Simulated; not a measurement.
# Sb4Sc4Se4, r2SCAN: a self-consistent calculation at fixed positions

Program: an electronic-structure code (development build), plane waves with its own PAW datasets. The cell is a known structure type with other elements put in, at an estimated volume. It was generated, and needn't be a real material.

## Input

Lengths are in Å, energies in eV and positions fractional. Keys for the starting density, mixing and convergence are left out.

```yaml
crystal:
  lattice:
    - [17.444464, 0.0, 0.0]
    - [0.0, 3.987222, 0.0]
    - [0.0, 0.0, 4.000049]
  atoms:
    - { symbol: Sb, position: [0.50068, 0.75, 0.2341] }
    - { symbol: Sb, position: [0.99932, 0.25, 0.7341] }
    - { symbol: Sb, position: [0.00068, 0.75, 0.2659] }
    - { symbol: Sb, position: [0.49932, 0.25, 0.7659] }
    - { symbol: Sc, position: [0.36143, 0.25, 0.2639] }
    - { symbol: Sc, position: [0.13857, 0.75, 0.7639] }
    - { symbol: Sc, position: [0.86143, 0.25, 0.2361] }
    - { symbol: Sc, position: [0.63857, 0.75, 0.7361] }
    - { symbol: Se, position: [0.18658, 0.25, 0.2639] }
    - { symbol: Se, position: [0.31342, 0.75, 0.7639] }
    - { symbol: Se, position: [0.68658, 0.25, 0.2361] }
    - { symbol: Se, position: [0.81342, 0.75, 0.7361] }
kpoints:
  mp_grid: { grid: [1, 5, 5], shift: [0.0, 0.5, 0.5] }
magnetization:
  spin_polarized: false
scf:
  occupations: { method: fermi_dirac }
  lower_state_search: "off"
hamiltonian:
  pseudopotentials: { kind: paw }
  xc: r2scan
basis:
  ecutwfc: 500
```

## Result

- Free energy: -56484.6624 eV per cell, -4707.0552 eV per atom (its zero depends on the PAW datasets)
- Energy extrapolated to zero smearing: -56484.6175 eV per cell
- Valence electrons: 168
- k-points at the start of the run: 9
- Spin: not polarised

Electrons near each atom are the smooth valence density's integral over a sphere (radii in Å: Sb 1.40, Sc 1.40, Se 1.40). The spheres may overlap, only waves up to 11 Å⁻¹ are summed, and the values aren't ionic charges.

| Atom | Electrons |
|---|---|
| Sb 1 | 13.34 |
| Sb 2 | 13.34 |
| Sb 3 | 13.34 |
| Sb 4 | 13.34 |
| Sc 5 | 9.28 |
| Sc 6 | 9.28 |
| Sc 7 | 9.28 |
| Sc 8 | 9.28 |
| Se 9 | 15.03 |
| Se 10 | 15.03 |
| Se 11 | 15.03 |
| Se 12 | 15.03 |

Long-wave Fourier components of the smooth valence density, as its integral over the cell times exp(-iG·r), in electrons:

| h k l | d, Å | Re | Im |
|---|---|---|---|
| 2 0 0 | 8.722 | 6.11 | 0.00 |
| 4 0 0 | 4.361 | 13.8 | 0.00 |
| 1 0 1 | 3.899 | -4.24 | 0.00 |
| 1 0 -1 | 3.899 | -4.24 | 0.00 |
| 2 0 1 | 3.636 | -6.96 | 0.00 |
| 2 0 -1 | 3.636 | 6.96 | 0.00 |
| 2 1 0 | 3.626 | -6.27 | 0.00 |
| 2 -1 0 | 3.626 | 6.27 | 0.00 |
| 3 0 1 | 3.296 | -2.05 | 0.00 |
| 3 0 -1 | 3.296 | -2.05 | 0.00 |
| 4 0 1 | 2.948 | 34.4 | 0.00 |
| 4 0 -1 | 2.948 | -34.4 | 0.00 |
| 4 1 0 | 2.943 | 35.7 | 0.00 |
| 4 -1 0 | 2.943 | -35.7 | 0.00 |

This state isn't known to be the ground state.
